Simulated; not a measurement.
# Na4O4Hg2, r2SCAN: a self-consistent calculation at fixed positions

Program: an electronic-structure code (development build), plane waves with its own PAW datasets. The cell is disordered. It was generated, and needn't be a real material.

## Input

Lengths are in Å, energies in eV and positions fractional. Keys for the starting density, mixing and convergence are left out.

```yaml
crystal:
  lattice:
    - [5.698067, -0.541262, -0.473323]
    - [-0.74725, 5.286045, 0.041887]
    - [-0.622796, -0.976425, 5.352606]
  atoms:
    - { symbol: Na, position: [0.487244, 0.375776, 0.313142] }
    - { symbol: Na, position: [0.04561, 0.564877, 0.357109] }
    - { symbol: Na, position: [0.385947, 0.790658, 0.031982] }
    - { symbol: Na, position: [0.84061, 0.460124, 0.805286] }
    - { symbol: O, position: [0.50959, 0.990114, 0.474934] }
    - { symbol: O, position: [0.579365, 0.728601, 0.685614] }
    - { symbol: O, position: [0.752947, 0.137582, 0.177221] }
    - { symbol: O, position: [0.268497, 0.952175, 0.660211] }
    - { symbol: Hg, position: [0.896325, 0.010238, 0.513627] }
    - { symbol: Hg, position: [0.043107, 0.08215, 0.995318] }
kpoints:
  mp_grid: { grid: [4, 4, 4], shift: [0.0, 0.5, 0.0] }
magnetization:
  spin_polarized: false
scf:
  occupations: { method: fermi_dirac }
  lower_state_search: "off"
hamiltonian:
  pseudopotentials: { kind: paw }
  xc: r2scan
basis:
  ecutwfc: 500
```

## Result

- Free energy: -35875.2938 eV per cell, -3587.5294 eV per atom (its zero depends on the PAW datasets)
- Energy extrapolated to zero smearing: -35875.2250 eV per cell
- Valence electrons: 100
- k-points at the start of the run: 32
- Spin: not polarised

Electrons near each atom are the smooth valence density's integral over a sphere (radii in Å: Na 1.40, O 0.95, Hg 1.40). The spheres may overlap, only waves up to 11 Å⁻¹ are summed, and the values aren't ionic charges.

| Atom | Electrons |
|---|---|
| Na 1 | 8.40 |
| Na 2 | 8.38 |
| Na 3 | 8.43 |
| Na 4 | 8.36 |
| O 5 | 5.44 |
| O 6 | 5.45 |
| O 7 | 5.61 |
| O 8 | 5.42 |
| Hg 9 | 18.79 |
| Hg 10 | 18.77 |

Long-wave Fourier components of the smooth valence density, as the integral over the cell of the density times exp(-iG·r), in electrons:

| h k l | d, Å | Re | Im |
|---|---|---|---|
| 1 0 0 | 5.448 | 16.8 | 7.36 |
| 0 0 1 | 5.279 | -5.53 | -1.59 |
| 0 1 0 | 5.084 | 26.6 | -2.94 |
| 1 -1 0 | 4.340 | 5.56 | 11.1 |
| 1 0 -1 | 4.294 | 7.22 | -14.5 |
| 0 1 -1 | 4.101 | 6.75 | -9.28 |
| 1 0 1 | 3.431 | 0.85 | -6.25 |
| 1 -1 -1 | 3.357 | -1.95 | -2.72 |
| 1 -1 1 | 3.348 | 3.30 | 3.95 |
| 0 1 1 | 3.339 | -9.66 | -0.27 |
| 1 1 0 | 3.303 | 19.0 | -11.3 |
| 1 1 -1 | 3.209 | -14.9 | -19.4 |
| 2 0 0 | 2.724 | 20.9 | 11.8 |
| 2 -1 0 | 2.723 | 3.65 | 6.62 |

This state isn't known to be the ground state.
